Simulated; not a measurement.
# ZnTi, r2SCAN: a self-consistent calculation at fixed positions

Program: an electronic-structure code (development build), plane waves with its own PAW datasets. The cell is a known structure type with other elements put in, at an estimated volume. It was generated, and needn't be a real material.

## Input

Lengths are in Å, energies in eV and positions fractional. Keys for the starting density, mixing and convergence are left out.

```yaml
crystal:
  lattice:
    - [2.718982, 0.0, 0.0]
    - [0.0, 2.718982, 0.0]
    - [0.0, 0.0, 3.651514]
  atoms:
    - { symbol: Zn, position: [0.0, 0.0, 0.0] }
    - { symbol: Ti, position: [0.5, 0.5, 0.5] }
kpoints:
  mp_grid: { grid: [7, 7, 5], shift: [0.0, 0.0, 0.0] }
magnetization:
  spin_polarized: false
scf:
  occupations: { method: fermi_dirac, width: 0.0514 }
  lower_state_search: "off"
hamiltonian:
  pseudopotentials: { kind: paw }
  xc: r2scan
basis:
  ecutwfc: 500
```

## Result

- Free energy: -5830.3147 eV per cell, -2915.1574 eV per atom (its zero depends on the PAW datasets)
- Energy extrapolated to zero smearing: -5830.3075 eV per cell
- Valence electrons: 24
- k-points at the start of the run: 30
- Spin: not polarised

Electrons near each atom are the smooth valence density's integral over a sphere (radii in Å: Zn 1.40, Ti 1.40). The spheres may overlap, only waves up to 11 Å⁻¹ are summed, and the values aren't ionic charges.

| Atom | Electrons |
|---|---|
| Zn 1 | 11.85 |
| Ti 2 | 11.20 |

Long-wave Fourier components of the smooth valence density, as the integral over the cell of the density times exp(-iG·r), in electrons:

| h k l | d, Å | Re | Im |
|---|---|---|---|
| 0 0 1 | 3.651 | 0.89 | 0.00 |
| 0 1 0 | 2.719 | 1.34 | 0.00 |
| 1 0 0 | 2.719 | 1.34 | 0.00 |
| 0 1 1 | 2.181 | 12.1 | 0.00 |
| 0 1 -1 | 2.181 | 12.1 | 0.00 |
| 1 0 1 | 2.181 | 12.1 | 0.00 |
| 1 0 -1 | 2.181 | 12.1 | 0.00 |
| 1 1 0 | 1.923 | 10.7 | 0.00 |
| 1 -1 0 | 1.923 | 10.7 | 0.00 |
| 0 0 2 | 1.826 | 10.2 | 0.00 |
| 1 1 1 | 1.701 | 1.63 | 0.00 |
| 1 1 -1 | 1.701 | 1.63 | 0.00 |
| 1 -1 1 | 1.701 | 1.63 | 0.00 |
| 1 -1 -1 | 1.701 | 1.63 | 0.00 |

This state isn't known to be the ground state.
